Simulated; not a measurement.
# NiH3Ho, PBE: a self-consistent calculation at fixed positions

Program: an electronic-structure code (development build), plane waves with its own PAW datasets. The cell is a known structure type with other elements put in, then strained and with its atoms displaced. It was generated, and needn't be a real material.

## Input

Lengths are in Å, energies in eV and positions fractional. Keys for the starting density, mixing and convergence are left out.

```yaml
crystal:
  lattice:
    - [3.528033, 0.021287, -0.011784]
    - [0.021287, 3.545345, -0.015693]
    - [-0.011784, -0.015693, 3.565278]
  atoms:
    - { symbol: Ni, position: [0.98883, 0.012866, 0.017668] }
    - { symbol: H, position: [0.519317, 0.944688, 0.007731] }
    - { symbol: H, position: [0.996668, 0.479142, 0.988676] }
    - { symbol: H, position: [0.988894, 0.983796, 0.461884] }
    - { symbol: Ho, position: [0.556416, 0.533772, 0.522187] }
kpoints:
  mp_grid: { grid: [5, 5, 5], shift: [0.0, 0.0, 0.0] }
magnetization:
  spin_polarized: false
scf:
  occupations: { method: fermi_dirac }
  lower_state_search: "off"
hamiltonian:
  pseudopotentials: { kind: paw }
  xc: pbe
basis:
  ecutwfc: 420
```

## Result

- Free energy: -17206.4689 eV per cell, -3441.2938 eV per atom (its zero depends on the PAW datasets)
- Energy extrapolated to zero smearing: -17206.1195 eV per cell
- Valence electrons: 42
- k-points at the start of the run: 63
- Spin: not polarised

Electrons near each atom are the smooth valence density's integral over a sphere (radii in Å: Ni 1.38, H 0.66, Ho 1.40). The spheres may overlap, only waves up to 11 Å⁻¹ are summed, and the values aren't ionic charges.

| Atom | Electrons |
|---|---|
| Ni 1 | 18.08 |
| H 2 | 0.69 |
| H 3 | 0.69 |
| H 4 | 0.70 |
| Ho 5 | 19.05 |

Long-wave Fourier components of the smooth valence density, as its integral over the cell times exp(-iG·r), in electrons:

| h k l | d, Å | Re | Im |
|---|---|---|---|
| 0 0 1 | 3.565 | 0.42 | 0.30 |
| 0 1 0 | 3.545 | 0.60 | 2.25 |
| 1 0 0 | 3.528 | 1.28 | 6.46 |
| 0 1 -1 | 2.525 | 23.7 | -0.21 |
| 1 0 -1 | 2.516 | 23.2 | -0.16 |
| 1 1 0 | 2.516 | 21.8 | -6.65 |
| 0 1 1 | 2.503 | 22.7 | -6.61 |
| 1 0 1 | 2.499 | 22.2 | -6.14 |
| 1 -1 0 | 2.486 | 23.3 | 0.52 |
| 1 1 -1 | 2.066 | 0.35 | 5.03 |
| 1 1 1 | 2.045 | 1.85 | 4.61 |
| 1 -1 1 | 2.041 | 0.00 | 3.27 |
| 1 -1 -1 | 2.038 | -0.73 | 3.21 |
| 0 0 2 | 1.783 | 18.0 | -4.10 |

This state isn't known to be the ground state.
